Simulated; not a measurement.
# La2GeMgO6, PBE: a self-consistent calculation at fixed positions

Program: an electronic-structure code (development build), plane waves with its own PAW datasets. The cell is strained, with displaced atoms. It was generated, and needn't be a real material.

## Input

Lengths are in Å, energies in eV and positions fractional. Keys for the starting density, mixing and convergence are left out.

```yaml
crystal:
  lattice:
    - [2.663504, 1.607409, 4.684703]
    - [-2.740916, 1.678382, 4.707305]
    - [0.022758, -3.131156, 4.640622]
  atoms:
    - { symbol: La, position: [0.732466, 0.766639, 0.750887] }
    - { symbol: Ge, position: [0.50563, 0.55456, 0.497301] }
    - { symbol: Mg, position: [0.014986, 0.003784, 0.001631] }
    - { symbol: O, position: [0.714972, 0.241666, 0.769421] }
    - { symbol: O, position: [0.802141, 0.67837, 0.270675] }
    - { symbol: O, position: [0.243318, 0.798107, 0.683558] }
    - { symbol: O, position: [0.19891, 0.330399, 0.726971] }
    - { symbol: O, position: [0.770303, 0.190975, 0.314943] }
    - { symbol: O, position: [0.323848, 0.745251, 0.165386] }
    - { symbol: La, position: [0.305205, 0.228762, 0.209477] }
kpoints:
  mp_grid: { grid: [4, 4, 4], shift: [0.5, 0.0, 0.5] }
magnetization:
  spin_polarized: false
scf:
  occupations: { method: fermi_dirac }
  lower_state_search: "off"
hamiltonian:
  pseudopotentials: { kind: paw }
  xc: pbe
basis:
  ecutwfc: 420
```

## Result

- Free energy: -22134.5886 eV per cell, -2213.4589 eV per atom (its zero depends on the PAW datasets)
- Energy extrapolated to zero smearing: -22134.5886 eV per cell
- Valence electrons: 82
- k-points at the start of the run: 32
- Spin: not polarised

Electrons near each atom are the smooth valence density's integral over a sphere (radii in Å: La 1.40, Ge 1.40, Mg 1.40, O 0.95). The spheres may overlap, only waves up to 11 Å⁻¹ are summed, and the values aren't ionic charges.

| Atom | Electrons |
|---|---|
| La 1 | 8.28 |
| Ge 2 | 14.73 |
| Mg 3 | 10.07 |
| O 4 | 5.75 |
| O 5 | 5.80 |
| O 6 | 5.86 |
| O 7 | 5.66 |
| O 8 | 5.68 |
| O 9 | 5.76 |
| La 10 | 8.19 |

Long-wave Fourier components of the smooth valence density, as its integral over the cell times exp(-iG·r), in electrons:

| h k l | d, Å | Re | Im |
|---|---|---|---|
| 1 1 1 | 4.676 | -4.96 | 2.73 |
| 0 1 0 | 4.528 | -2.10 | 3.80 |
| 0 0 1 | 4.487 | -3.78 | 0.63 |
| 1 0 0 | 4.420 | -5.25 | 0.42 |
| 1 1 0 | 3.987 | 15.8 | -4.27 |
| 1 0 1 | 3.904 | 15.1 | -2.27 |
| 0 1 1 | 3.868 | 15.9 | -3.49 |
| 1 2 1 | 2.847 | 13.5 | -5.23 |
| 2 1 1 | 2.806 | 14.2 | -5.96 |
| 1 1 2 | 2.796 | 15.9 | -5.90 |
| 0 1 -1 | 2.773 | 13.6 | -2.30 |
| 1 0 -1 | 2.711 | 11.7 | -4.19 |
| 1 -1 0 | 2.701 | 11.8 | 3.46 |
| 2 2 1 | 2.443 | -1.27 | 3.95 |

This state isn't known to be the ground state.
